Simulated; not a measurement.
# Se4Sn2Ge2, PBE: a self-consistent calculation at fixed positions

Program: an electronic-structure code (development build), plane waves with its own PAW datasets. The cell is a known structure type with other elements put in, then strained and with its atoms displaced. It was generated, and needn't be a real material.

## Input

Lengths are in Å, energies in eV and positions fractional. Keys for the starting density, mixing and convergence are left out.

```yaml
crystal:
  lattice:
    - [-3.761772, 3.794035, 3.300466]
    - [3.763585, -3.757421, 3.259578]
    - [3.850189, 3.845838, -3.257447]
  atoms:
    - { symbol: Se, position: [0.64167, 0.118076, 0.826216] }
    - { symbol: Se, position: [0.203262, 0.338392, 0.512453] }
    - { symbol: Se, position: [0.373816, 0.865491, 0.175838] }
    - { symbol: Se, position: [0.823894, 0.657374, 0.47745] }
    - { symbol: Sn, position: [0.263246, 0.241368, 0.995973] }
    - { symbol: Sn, position: [0.735975, 0.772826, 0.002955] }
    - { symbol: Ge, position: [0.729597, 0.215306, 0.495803] }
    - { symbol: Ge, position: [0.249587, 0.735522, 0.489019] }
kpoints:
  mp_grid: { grid: [4, 4, 4], shift: [0.5, 0.0, 0.0] }
magnetization:
  spin_polarized: false
scf:
  occupations: { method: fermi_dirac, width: 0.023 }
  lower_state_search: "off"
hamiltonian:
  pseudopotentials: { kind: paw }
  xc: pbe
basis:
  ecutwfc: 420
```

## Result

- Free energy: -42514.2024 eV per cell, -5314.2753 eV per atom (its zero depends on the PAW datasets)
- Energy extrapolated to zero smearing: -42514.1987 eV per cell
- Valence electrons: 120
- k-points at the start of the run: 32
- Spin: not polarised

Electrons near each atom are the smooth valence density's integral over a sphere (radii in Å: Se 1.40, Sn 1.40, Ge 1.40). The spheres may overlap, only waves up to 11 Å⁻¹ are summed, and the values aren't ionic charges.

| Atom | Electrons |
|---|---|
| Se 1 | 15.09 |
| Se 2 | 14.99 |
| Se 3 | 15.22 |
| Se 4 | 14.99 |
| Sn 5 | 12.01 |
| Sn 6 | 12.04 |
| Ge 7 | 13.16 |
| Ge 8 | 13.09 |

Long-wave Fourier components of the smooth valence density, as its integral over the cell times exp(-iG·r), in electrons:

| h k l | d, Å | Re | Im |
|---|---|---|---|
| 0 0 1 | 5.455 | -16.5 | -2.04 |
| 1 -1 0 | 5.330 | -13.2 | 4.37 |
| 1 0 0 | 5.004 | -11.5 | -0.04 |
| 0 1 0 | 4.970 | 8.06 | 0.93 |
| 1 0 -1 | 4.968 | -3.30 | 1.11 |
| 0 1 -1 | 4.949 | 3.20 | -1.00 |
| 1 -1 1 | 3.819 | 11.8 | 2.47 |
| 1 -1 -1 | 3.806 | 18.1 | 0.40 |
| 1 1 -1 | 3.280 | 6.98 | -4.80 |
| 1 0 1 | 3.063 | -27.5 | 1.58 |
| 0 1 1 | 3.052 | 36.0 | 1.33 |
| 1 0 -2 | 3.039 | 29.9 | -2.51 |
| 0 1 -2 | 3.038 | -26.2 | -0.97 |
| 2 -1 0 | 3.018 | 31.3 | -6.17 |

This state isn't known to be the ground state.
